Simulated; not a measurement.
# Cu5O6H2, PBE +U: a self-consistent calculation at fixed positions

Program: an electronic-structure code (development build), plane waves with its own PAW datasets. The cell is a known structure type with other elements put in, at an estimated volume. It was generated, and needn't be a real material.

## Input

Lengths are in Å, energies in eV and positions fractional. Keys for the starting density, mixing and convergence are left out.

```yaml
crystal:
  lattice:
    - [2.91957526, 0.0, 0.0]
    - [-1.45978763, 2.52842712, 0.0]
    - [0.0, 0.0, 14.40529126]
  atoms:
    - { symbol: Cu, position: [0.6667, 0.3333, 0.1667], spin: 1.0 }
    - { symbol: Cu, position: [0.3333, 0.6667, 0.8333], spin: -1.0 }
    - { symbol: O, position: [0.6667, 0.3333, 0.9167] }
    - { symbol: O, position: [0.3333, 0.6667, 0.0833] }
    - { symbol: O, position: [0.6667, 0.3333, 0.407] }
    - { symbol: O, position: [0.3333, 0.6667, 0.593] }
    - { symbol: Cu, position: [0.0, 0.0, 0.0], spin: -1.0 }
    - { symbol: O, position: [0.0, 0.0, 0.7502] }
    - { symbol: O, position: [0.0, 0.0, 0.2498] }
    - { symbol: H, position: [0.6667, 0.3333, 0.4732] }
    - { symbol: H, position: [0.3333, 0.6667, 0.5268] }
    - { symbol: Cu, position: [0.3333, 0.6667, 0.3332], spin: 1.0 }
    - { symbol: Cu, position: [0.6667, 0.3333, 0.6668], spin: 1.0 }
kpoints:
  mp_grid: { grid: [7, 7, 2], shift: [0.0, 0.0, 0.5] }
magnetization:
  spin_polarized: true
scf:
  occupations: { method: fermi_dirac }
hamiltonian:
  pseudopotentials: { kind: paw }
  xc: pbe
  hubbard:
    projectors: all-electron-ortho-atomic
    sites:
      - { species: Cu, l: d, u_eff: 6.03 }
      - { species: O, l: p, u_eff: 4.27 }
basis:
  ecutwfc: 420
```

## Result

- Free energy: -36538.3538 eV per cell, -2810.6426 eV per atom (its zero depends on the PAW datasets)
- Energy extrapolated to zero smearing: -36538.3535 eV per cell
- Valence electrons: 133
- k-points at the start of the run: 49 (the crystal's symmetry wasn't imposed)
- Spin: collinear
- Total spin moment of the cell: about 1.0 μB

Electrons near each atom are the smooth valence density's integral over a sphere (radii in Å: Cu 1.40, O 0.95, H 0.66). The spheres may overlap, only waves up to 11 Å⁻¹ are summed, and the values aren't ionic charges. The spin moments are the program's own, from other spheres that don't overlap.

| Atom | Electrons | Spin moment, μB |
|---|---|---|
| Cu 1 | 18.90 | 0.74 |
| Cu 2 | 18.90 | -0.74 |
| O 3 | 5.78 | -0.21 |
| O 4 | 5.78 | 0.00 |
| O 5 | 5.97 | 0.04 |
| O 6 | 5.97 | 0.03 |
| Cu 7 | 18.87 | -0.74 |
| O 8 | 5.79 | -0.01 |
| O 9 | 5.79 | 0.21 |
| H 10 | 1.09 | 0.00 |
| H 11 | 1.09 | 0.00 |
| Cu 12 | 19.08 | 0.79 |
| Cu 13 | 19.07 | 0.77 |

Long-wave Fourier components of the smooth valence density, as its integral over the cell times exp(-iG·r), in electrons:

| h k l | d, Å | Re | Im |
|---|---|---|---|
| 0 0 1 | 14.405 | 17.2 | 0.00 |
| 0 0 2 | 7.203 | -17.6 | 0.00 |
| 0 0 3 | 4.802 | 17.4 | -0.01 |
| 0 0 4 | 3.601 | -16.4 | -0.01 |
| 0 0 5 | 2.881 | 14.7 | 0.00 |
| 0 1 0 | 2.528 | -13.6 | 0.01 |
| 1 0 0 | 2.528 | -13.6 | 0.00 |
| 1 -1 0 | 2.528 | -13.7 | 0.00 |
| 0 1 1 | 2.490 | 12.9 | 0.00 |
| 0 1 -1 | 2.490 | 13.9 | 0.00 |
| 1 0 1 | 2.490 | 13.9 | 0.00 |
| 1 0 -1 | 2.490 | 13.1 | 0.00 |
| 1 -1 1 | 2.490 | 12.8 | 0.00 |
| 1 -1 -1 | 2.490 | 13.9 | 0.00 |

This state isn't known to be the ground state.
